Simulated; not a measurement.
# AuO4Gd2, r2SCAN: a self-consistent calculation at fixed positions

Program: an electronic-structure code (development build), plane waves with its own PAW datasets. The cell is a known structure type with other elements put in, then strained and with its atoms displaced. It was generated, and needn't be a real material.

## Input

Lengths are in Å, energies in eV and positions fractional. Keys for the starting density, mixing and convergence are left out.

```yaml
crystal:
  lattice:
    - [0.007918, 3.965147, 0.051008]
    - [3.967272, 0.007918, -0.000537]
    - [1.988415, 1.908697, -6.028655]
  atoms:
    - { symbol: Au, position: [0.015103, 0.93051, 0.023894] }
    - { symbol: O, position: [0.513824, 0.02075, 0.016217] }
    - { symbol: O, position: [0.945448, 0.465034, 0.984502] }
    - { symbol: O, position: [0.671979, 0.144094, 0.513484] }
    - { symbol: O, position: [0.285098, 0.73539, 0.48261] }
    - { symbol: Gd, position: [0.350169, 0.375181, 0.308052] }
    - { symbol: Gd, position: [0.633679, 0.636784, 0.724009] }
kpoints:
  mp_grid: { grid: [5, 5, 3], shift: [0.0, 0.5, 0.5] }
magnetization:
  spin_polarized: false
scf:
  occupations: { method: gaussian, width: 0.0823 }
  lower_state_search: standard
hamiltonian:
  pseudopotentials: { kind: paw }
  xc: r2scan
basis:
  ecutwfc: 500
```

## Result

- Free energy: -34118.4478 eV per cell, -4874.0640 eV per atom (its zero depends on the PAW datasets)
- Energy extrapolated to zero smearing: -34118.4254 eV per cell
- Valence electrons: 79
- k-points at the start of the run: 38
- Spin: not polarised

Electrons near each atom are the smooth valence density's integral over a sphere (radii in Å: Au 1.40, O 0.95, Gd 1.40). The spheres may overlap, only waves up to 11 Å⁻¹ are summed, and the values aren't ionic charges.

| Atom | Electrons |
|---|---|
| Au 1 | 18.34 |
| O 2 | 5.75 |
| O 3 | 5.76 |
| O 4 | 5.76 |
| O 5 | 5.74 |
| Gd 6 | 16.02 |
| Gd 7 | 15.94 |

Long-wave Fourier components of the smooth valence density, as its integral over the cell times exp(-iG·r), in electrons:

| h k l | d, Å | Re | Im |
|---|---|---|---|
| 0 0 1 | 6.052 | 8.26 | -1.87 |
| 1 0 0 | 3.796 | -5.77 | -0.46 |
| 0 1 1 | 3.770 | -1.50 | 2.19 |
| 0 1 0 | 3.769 | -1.66 | 5.80 |
| 1 0 1 | 3.739 | 0.97 | 0.86 |
| 0 0 2 | 3.026 | 11.0 | 0.41 |
| 1 0 -1 | 2.865 | 33.1 | 4.90 |
| 0 1 2 | 2.829 | 30.3 | -5.84 |
| 0 1 -1 | 2.828 | 23.7 | 5.42 |
| 1 1 1 | 2.810 | 16.5 | -4.70 |
| 1 -1 0 | 2.799 | 12.1 | -2.51 |
| 1 0 2 | 2.792 | 26.5 | -3.75 |
| 1 1 0 | 2.566 | 5.33 | 5.32 |
| 1 -1 -1 | 2.558 | 3.23 | -7.64 |

This state isn't known to be the ground state.
